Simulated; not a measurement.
# Nd4As4, r2SCAN: a self-consistent calculation at fixed positions

Program: an electronic-structure code (development build), plane waves with its own PAW datasets. The cell is a known structure type with other elements put in, at an estimated volume. It was generated, and needn't be a real material.

## Input

Lengths are in Å, energies in eV and positions fractional. Keys for the starting density, mixing and convergence are left out.

```yaml
crystal:
  lattice:
    - [7.276813, 0.0, 0.0]
    - [0.0, 6.714269, 0.0]
    - [0.0, 0.0, 4.07698]
  atoms:
    - { symbol: Nd, position: [0.19, 0.01, 0.25] }
    - { symbol: Nd, position: [0.81, 0.99, 0.75] }
    - { symbol: Nd, position: [0.69, 0.49, 0.75] }
    - { symbol: Nd, position: [0.31, 0.51, 0.25] }
    - { symbol: As, position: [0.58, 0.2, 0.25] }
    - { symbol: As, position: [0.42, 0.8, 0.75] }
    - { symbol: As, position: [0.08, 0.3, 0.75] }
    - { symbol: As, position: [0.92, 0.7, 0.25] }
kpoints:
  mp_grid: { grid: [3, 3, 5], shift: [0.0, 0.5, 0.0] }
magnetization:
  spin_polarized: false
scf:
  occupations: { method: fermi_dirac }
  lower_state_search: standard
hamiltonian:
  pseudopotentials: { kind: paw }
  xc: r2scan
basis:
  ecutwfc: 500
```

## Result

- Free energy: -48837.6871 eV per cell, -6104.7109 eV per atom (its zero depends on the PAW datasets)
- Energy extrapolated to zero smearing: -48837.0177 eV per cell
- Valence electrons: 116
- k-points at the start of the run: 12
- Spin: not polarised

Electrons near each atom are the smooth valence density's integral over a sphere (radii in Å: Nd 1.40, As 1.40). The spheres may overlap, only waves up to 11 Å⁻¹ are summed, and the values aren't ionic charges.

| Atom | Electrons |
|---|---|
| Nd 1 | 11.59 |
| Nd 2 | 11.59 |
| Nd 3 | 11.59 |
| Nd 4 | 11.59 |
| As 5 | 14.28 |
| As 6 | 14.28 |
| As 7 | 14.28 |
| As 8 | 14.28 |

Long-wave Fourier components of the smooth valence density, as its integral over the cell times exp(-iG·r), in electrons:

| h k l | d, Å | Re | Im |
|---|---|---|---|
| 1 1 0 | 4.935 | 0.97 | 0.00 |
| 1 -1 0 | 4.935 | 0.97 | 0.00 |
| 2 0 0 | 3.638 | 0.91 | 0.00 |
| 1 0 1 | 3.557 | -7.56 | 0.00 |
| 1 0 -1 | 3.557 | 7.56 | 0.00 |
| 0 2 0 | 3.357 | -5.94 | 0.00 |
| 2 1 0 | 3.199 | -35.2 | 0.00 |
| 2 -1 0 | 3.199 | 35.2 | 0.00 |
| 1 1 1 | 3.143 | 34.2 | 0.00 |
| 1 1 -1 | 3.143 | -34.2 | 0.00 |
| 1 -1 1 | 3.143 | -34.2 | 0.00 |
| 1 -1 -1 | 3.143 | 34.2 | 0.00 |
| 1 2 0 | 3.048 | 8.43 | 0.00 |
| 1 -2 0 | 3.048 | -8.43 | 0.00 |

This state isn't known to be the ground state.
